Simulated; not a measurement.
# Cs2Ni2As2, PBE: a self-consistent calculation at fixed positions

Program: an electronic-structure code (development build), plane waves with its own PAW datasets. The cell is a known structure type with other elements put in, at an estimated volume. It was generated, and needn't be a real material.

## Input

Lengths are in Å, energies in eV and positions fractional. Keys for the starting density, mixing and convergence are left out.

```yaml
crystal:
  lattice:
    - [4.57, 0.0, 0.0]
    - [-2.285, 3.957737, 0.0]
    - [0.0, 0.0, 8.366057]
  atoms:
    - { symbol: Cs, position: [0.0, 0.0, 0.0] }
    - { symbol: Cs, position: [0.0, 0.0, 0.5] }
    - { symbol: Ni, position: [0.3333, 0.6667, 0.75] }
    - { symbol: Ni, position: [0.6666, 0.3333, 0.25] }
    - { symbol: As, position: [0.3333, 0.6667, 0.25] }
    - { symbol: As, position: [0.6666, 0.3333, 0.75] }
kpoints:
  mp_grid: { grid: [5, 5, 2], shift: [0.0, 0.0, 0.0] }
magnetization:
  spin_polarized: false
scf:
  occupations: { method: fermi_dirac }
  lower_state_search: "off"
hamiltonian:
  pseudopotentials: { kind: paw }
  xc: pbe
basis:
  ecutwfc: 420
```

## Result

- Free energy: -32731.0068 eV per cell, -5455.1678 eV per atom (its zero depends on the PAW datasets)
- Energy extrapolated to zero smearing: -32730.8686 eV per cell
- Valence electrons: 84
- k-points at the start of the run: 18
- Spin: not polarised

Electrons near each atom are the smooth valence density's integral over a sphere (radii in Å: Cs 1.40, Ni 1.38, As 1.40). The spheres may overlap, only waves up to 11 Å⁻¹ are summed, and the values aren't ionic charges.

| Atom | Electrons |
|---|---|
| Cs 1 | 6.73 |
| Cs 2 | 6.73 |
| Ni 3 | 17.24 |
| Ni 4 | 17.24 |
| As 5 | 13.94 |
| As 6 | 13.94 |

Long-wave Fourier components of the smooth valence density, as its integral over the cell times exp(-iG·r), in electrons:

| h k l | d, Å | Re | Im |
|---|---|---|---|
| 0 0 2 | 4.183 | -44.9 | 0.00 |
| 0 1 0 | 3.958 | -17.6 | 0.00 |
| 1 0 0 | 3.958 | -17.6 | -0.01 |
| 1 -1 0 | 3.958 | -17.6 | -0.01 |
| 0 1 1 | 3.578 | -6.06 | 0.00 |
| 0 1 -1 | 3.578 | 6.06 | 0.00 |
| 1 0 1 | 3.578 | 6.06 | 0.00 |
| 1 0 -1 | 3.578 | -6.06 | 0.00 |
| 1 -1 1 | 3.578 | -6.06 | 0.00 |
| 1 -1 -1 | 3.578 | 6.06 | 0.00 |
| 0 1 2 | 2.875 | 28.5 | 0.00 |
| 0 1 -2 | 2.875 | 28.5 | 0.00 |
| 1 0 2 | 2.875 | 28.5 | 0.01 |
| 1 0 -2 | 2.875 | 28.5 | 0.01 |

This state isn't known to be the ground state.
